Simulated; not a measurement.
# AlS8Re4, a composed functional: a self-consistent calculation at fixed positions

Program: an electronic-structure code (development build), plane waves with its own PAW datasets. The cell is a known structure type with other elements put in, at an estimated volume. It was generated, and needn't be a real material.

## Input

Lengths are in Å, energies in eV and positions fractional. Keys for the starting density, mixing and convergence are left out.

```yaml
crystal:
  lattice:
    - [0.0, 4.853957, 4.853957]
    - [4.853957, 0.0, 4.853957]
    - [4.853957, 4.853957, 0.0]
  atoms:
    - { symbol: Al, position: [0.0, 0.0, 0.0] }
    - { symbol: S, position: [0.6345, 0.6345, 0.6345] }
    - { symbol: S, position: [0.0965, 0.6345, 0.6345] }
    - { symbol: S, position: [0.6345, 0.6345, 0.0965] }
    - { symbol: S, position: [0.6345, 0.0965, 0.6345] }
    - { symbol: S, position: [0.1337, 0.1337, 0.1337] }
    - { symbol: S, position: [0.5989, 0.1337, 0.1337] }
    - { symbol: S, position: [0.1337, 0.1337, 0.5989] }
    - { symbol: S, position: [0.1337, 0.5989, 0.1337] }
    - { symbol: Re, position: [0.3972, 0.3972, 0.3972] }
    - { symbol: Re, position: [0.8084, 0.3972, 0.3972] }
    - { symbol: Re, position: [0.3972, 0.3972, 0.8084] }
    - { symbol: Re, position: [0.3972, 0.8084, 0.3972] }
kpoints:
  mp_grid: { grid: [3, 3, 3], shift: [0.0, 0.0, 0.0] }
magnetization:
  spin_polarized: false
scf:
  occupations: { method: fermi_dirac, width: 0.0891 }
  lower_state_search: "off"
hamiltonian:
  pseudopotentials: { kind: paw }
  xc: { exchange: pbe, correlation: pbe }
basis:
  ecutwfc: 420
```

## Result

- Free energy: -51231.8300 eV per cell, -3940.9100 eV per atom (its zero depends on the PAW datasets)
- Energy extrapolated to zero smearing: -51231.6746 eV per cell
- Valence electrons: 111
- k-points at the start of the run: 4
- Spin: not polarised

Electrons near each atom are the smooth valence density's integral over a sphere (radii in Å: Al 1.40, S 1.32, Re 1.40). The spheres may overlap, only waves up to 11 Å⁻¹ are summed, and the values aren't ionic charges.

| Atom | Electrons |
|---|---|
| Al 1 | 2.58 |
| S 2 | 5.60 |
| S 3 | 5.60 |
| S 4 | 5.60 |
| S 5 | 5.60 |
| S 6 | 5.47 |
| S 7 | 5.47 |
| S 8 | 5.47 |
| S 9 | 5.47 |
| Re 10 | 13.86 |
| Re 11 | 13.86 |
| Re 12 | 13.86 |
| Re 13 | 13.86 |

Long-wave Fourier components of the smooth valence density, as its integral over the cell times exp(-iG·r), in electrons:

| h k l | d, Å | Re | Im |
|---|---|---|---|
| 0 1 0 | 5.605 | -23.4 | -10.7 |
| 1 0 0 | 5.605 | -23.4 | -10.7 |
| 1 1 1 | 5.605 | -23.4 | 10.7 |
| 0 0 1 | 5.605 | -23.4 | -10.7 |
| 0 1 1 | 4.854 | 10.5 | 0.00 |
| 1 0 1 | 4.854 | 10.5 | 0.00 |
| 1 1 0 | 4.854 | 10.5 | 0.00 |
| 0 1 -1 | 3.432 | 3.94 | 0.00 |
| 1 0 -1 | 3.432 | 3.94 | 0.00 |
| 1 1 2 | 3.432 | 3.94 | 0.00 |
| 1 2 1 | 3.432 | 3.94 | 0.00 |
| 1 -1 0 | 3.432 | 3.94 | 0.00 |
| 2 1 1 | 3.432 | 3.94 | 0.00 |
| 0 2 1 | 2.927 | 7.63 | -10.9 |

This state isn't known to be the ground state.
